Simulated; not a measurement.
# Ca2H2Cl2, r2SCAN: a self-consistent calculation at fixed positions

Program: an electronic-structure code (development build), plane waves with its own PAW datasets. The cell is strained, with displaced atoms. It was generated, and needn't be a real material.

## Input

Lengths are in Å, energies in eV and positions fractional. Keys for the starting density, mixing and convergence are left out.

```yaml
crystal:
  lattice:
    - [3.731608, -0.026788, -0.02975]
    - [-0.026788, 3.913718, -0.043275]
    - [-0.053003, -0.077099, 6.754793]
  atoms:
    - { symbol: Ca, position: [0.004383, 0.506798, 0.148367] }
    - { symbol: Ca, position: [0.506307, 0.995775, 0.855037] }
    - { symbol: H, position: [0.988197, 0.994796, 0.004899] }
    - { symbol: H, position: [0.499309, 0.501783, 0.997611] }
    - { symbol: Cl, position: [0.994631, 0.501988, 0.692806] }
    - { symbol: Cl, position: [0.504483, 0.99583, 0.305389] }
kpoints:
  mp_grid: { grid: [5, 5, 3], shift: [0.5, 0.0, 0.0] }
magnetization:
  spin_polarized: false
scf:
  occupations: { method: fermi_dirac }
  lower_state_search: "off"
hamiltonian:
  pseudopotentials: { kind: paw }
  xc: r2scan
basis:
  ecutwfc: 500
```

## Result

- Free energy: -5852.0805 eV per cell, -975.3467 eV per atom (its zero depends on the PAW datasets)
- Energy extrapolated to zero smearing: -5852.0805 eV per cell
- Valence electrons: 36
- k-points at the start of the run: 38
- Spin: not polarised

Electrons near each atom are the smooth valence density's integral over a sphere (radii in Å: Ca 1.40, H 0.66, Cl 1.28). The spheres may overlap, only waves up to 11 Å⁻¹ are summed, and the values aren't ionic charges.

| Atom | Electrons |
|---|---|
| Ca 1 | 8.52 |
| Ca 2 | 8.52 |
| H 3 | 0.75 |
| H 4 | 0.74 |
| Cl 5 | 6.27 |
| Cl 6 | 6.28 |

Long-wave Fourier components of the smooth valence density, as its integral over the cell times exp(-iG·r), in electrons:

| h k l | d, Å | Re | Im |
|---|---|---|---|
| 0 0 1 | 6.753 | 8.11 | -0.15 |
| 0 1 0 | 3.913 | 0.00 | 0.70 |
| 1 0 0 | 3.731 | 0.00 | 0.43 |
| 0 1 -1 | 3.419 | 0.01 | -1.68 |
| 0 0 2 | 3.376 | -7.67 | -0.03 |
| 0 1 1 | 3.353 | 0.29 | 2.20 |
| 1 0 -1 | 3.288 | 0.20 | 2.11 |
| 1 0 1 | 3.244 | -0.48 | -2.09 |
| 1 -1 0 | 2.720 | -14.7 | 0.33 |
| 1 1 0 | 2.681 | -14.4 | 0.44 |
| 0 1 -2 | 2.585 | 0.11 | -13.2 |
| 0 1 2 | 2.528 | 0.21 | 12.5 |
| 1 -1 1 | 2.526 | -2.61 | 0.26 |
| 1 0 -2 | 2.524 | 0.13 | 12.6 |

This state isn't known to be the ground state.
